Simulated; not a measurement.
# Sm2Pd2K2O6, r2SCAN: a self-consistent calculation at fixed positions

Program: an electronic-structure code (development build), plane waves with its own PAW datasets. The cell matches entry 4307588 of the Crystallography Open Database, at 1.030 times its volume per atom.

## Input

Lengths are in Å, energies in eV and positions fractional. Keys for the starting density, mixing and convergence are left out.

```yaml
crystal:
  lattice:
    - [6.61471072, 1.98322674, 0.0]
    - [6.61471072, -1.98322674, 0.0]
    - [1.87876667, 0.0, -7.16959616]
  atoms:
    - { symbol: Sm, position: [0.65042, 0.65042, 0.92179] }
    - { symbol: Sm, position: [0.34958, 0.34958, 0.07821] }
    - { symbol: Pd, position: [0.00683, 0.00683, 0.22095] }
    - { symbol: Pd, position: [0.99317, 0.99317, 0.77905] }
    - { symbol: K, position: [0.35682, 0.35682, 0.5643] }
    - { symbol: K, position: [0.64318, 0.64318, 0.4357] }
    - { symbol: O, position: [0.8305, 0.8305, 0.8701] }
    - { symbol: O, position: [0.1695, 0.1695, 0.1299] }
    - { symbol: O, position: [0.4943, 0.4943, 0.804] }
    - { symbol: O, position: [0.5057, 0.5057, 0.196] }
    - { symbol: O, position: [0.1525, 0.1525, 0.7239] }
    - { symbol: O, position: [0.8475, 0.8475, 0.2761] }
kpoints:
  mp_grid: { grid: [5, 5, 3], shift: [0.0, 0.0, 0.5] }
magnetization:
  spin_polarized: false
scf:
  occupations: { method: fermi_dirac }
  lower_state_search: standard
hamiltonian:
  pseudopotentials: { kind: paw }
  xc: r2scan
basis:
  ecutwfc: 500
```

## Result

- Free energy: -36983.5975 eV per cell, -3081.9665 eV per atom (its zero depends on the PAW datasets)
- Energy extrapolated to zero smearing: -36983.3331 eV per cell
- Valence electrons: 122
- k-points at the start of the run: 38 (the crystal's symmetry wasn't imposed)
- Spin: not polarised

Electrons near each atom are the smooth valence density's integral over a sphere (radii in Å: Sm 1.40, Pd 1.40, K 1.40, O 0.95). The spheres may overlap, only waves up to 11 Å⁻¹ are summed, and the values aren't ionic charges.

| Atom | Electrons |
|---|---|
| Sm 1 | 13.64 |
| Sm 2 | 13.64 |
| Pd 3 | 17.62 |
| Pd 4 | 17.62 |
| K 5 | 7.88 |
| K 6 | 7.88 |
| O 7 | 5.66 |
| O 8 | 5.66 |
| O 9 | 5.75 |
| O 10 | 5.75 |
| O 11 | 5.64 |
| O 12 | 5.64 |

Long-wave Fourier components of the smooth valence density, as its integral over the cell times exp(-iG·r), in electrons:

| h k l | d, Å | Re | Im |
|---|---|---|---|
| 0 0 1 | 7.170 | 26.0 | 0.00 |
| 1 1 0 | 6.399 | 21.6 | 0.00 |
| 1 1 1 | 5.519 | 7.85 | 0.00 |
| 1 1 -1 | 4.267 | -3.57 | 0.00 |
| 0 1 0 | 3.789 | 7.84 | 0.00 |
| 1 0 0 | 3.789 | 7.85 | 0.00 |
| 0 0 2 | 3.585 | -22.9 | 0.00 |
| 1 1 2 | 3.533 | -22.1 | 0.00 |
| 0 1 1 | 3.459 | -2.93 | 0.00 |
| 1 0 1 | 3.459 | -2.92 | 0.00 |
| 0 1 -1 | 3.251 | 2.93 | 0.00 |
| 1 0 -1 | 3.251 | 2.94 | 0.00 |
| 2 2 1 | 3.244 | -6.83 | 0.00 |
| 2 2 0 | 3.199 | -2.52 | 0.00 |

This state isn't known to be the ground state.
